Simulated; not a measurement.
# Nd4Pb2Zn10, a composed functional: a self-consistent calculation at fixed positions

Program: an electronic-structure code (development build), plane waves with its own PAW datasets. The cell is strained, with displaced atoms. It was generated, and needn't be a real material.

## Input

Lengths are in Å, energies in eV and positions fractional. Keys for the starting density, mixing and convergence are left out.

```yaml
crystal:
  lattice:
    - [4.456059, -0.03215, -0.031121]
    - [2.287948, -8.421475, 0.245106]
    - [0.063638, 0.285999, -8.625608]
  atoms:
    - { symbol: Nd, position: [0.784217, 0.388563, 0.720832] }
    - { symbol: Nd, position: [0.235446, 0.548371, 0.25754] }
    - { symbol: Nd, position: [0.004087, 0.050393, 0.045699] }
    - { symbol: Nd, position: [0.994951, 0.990129, 0.504462] }
    - { symbol: Pb, position: [0.431388, 0.092014, 0.727193] }
    - { symbol: Pb, position: [0.501526, 0.918438, 0.244002] }
    - { symbol: Zn, position: [0.208004, 0.629361, 0.902059] }
    - { symbol: Zn, position: [0.753954, 0.352645, 0.420026] }
    - { symbol: Zn, position: [0.76134, 0.363896, 0.133325] }
    - { symbol: Zn, position: [0.180637, 0.633682, 0.618821] }
    - { symbol: Zn, position: [0.384122, 0.342078, 0.987715] }
    - { symbol: Zn, position: [0.701542, 0.668617, 0.510989] }
    - { symbol: Zn, position: [0.743161, 0.67446, 0.037718] }
    - { symbol: Zn, position: [0.387297, 0.317605, 0.524601] }
    - { symbol: Zn, position: [0.581496, 0.773752, 0.772837] }
    - { symbol: Zn, position: [0.370963, 0.220544, 0.276351] }
kpoints:
  mp_grid: { grid: [4, 2, 2], shift: [0.0, 0.0, 0.0] }
magnetization:
  spin_polarized: false
scf:
  occupations: { method: fermi_dirac, width: 0.146 }
  lower_state_search: "off"
hamiltonian:
  pseudopotentials: { kind: paw }
  xc: { exchange: { rpw86: 0.5, pbe: 0.5 }, correlation: lyp }
basis:
  ecutwfc: 420
```

## Result

- Free energy: -86616.1939 eV per cell, -5413.5121 eV per atom (its zero depends on the PAW datasets)
- Energy extrapolated to zero smearing: -86614.2335 eV per cell
- Valence electrons: 204
- k-points at the start of the run: 12
- Spin: not polarised

Electrons near each atom are the smooth valence density's integral over a sphere (radii in Å: Nd 1.40, Pb 1.40, Zn 1.40). The spheres may overlap, only waves up to 11 Å⁻¹ are summed, and the values aren't ionic charges.

| Atom | Electrons |
|---|---|
| Nd 1 | 11.72 |
| Nd 2 | 11.70 |
| Nd 3 | 11.61 |
| Nd 4 | 11.61 |
| Pb 5 | 12.33 |
| Pb 6 | 12.40 |
| Zn 7 | 11.47 |
| Zn 8 | 11.98 |
| Zn 9 | 11.73 |
| Zn 10 | 11.50 |
| Zn 11 | 11.56 |
| Zn 12 | 11.46 |
| Zn 13 | 11.42 |
| Zn 14 | 12.08 |
| Zn 15 | 11.36 |
| Zn 16 | 11.63 |

Long-wave Fourier components of the smooth valence density, as its integral over the cell times exp(-iG·r), in electrons:

| h k l | d, Å | Re | Im |
|---|---|---|---|
| 0 0 1 | 8.612 | -6.62 | -2.37 |
| 0 1 0 | 8.391 | -22.9 | -8.87 |
| 0 1 -1 | 6.213 | 15.0 | 7.30 |
| 0 1 1 | 5.826 | -16.8 | 2.38 |
| 1 1 0 | 4.322 | -4.69 | 4.42 |
| 0 0 2 | 4.306 | 6.79 | -15.2 |
| 1 0 0 | 4.290 | -24.0 | 0.99 |
| 0 2 0 | 4.196 | -10.9 | -2.11 |
| 0 1 -2 | 3.935 | -10.7 | 0.84 |
| 1 0 1 | 3.888 | 3.51 | -2.68 |
| 0 2 -1 | 3.871 | -15.2 | 2.73 |
| 1 1 -1 | 3.866 | -1.47 | -0.31 |
| 1 1 1 | 3.860 | -0.94 | -2.24 |
| 1 0 -1 | 3.793 | 0.11 | -2.25 |

This state isn't known to be the ground state.
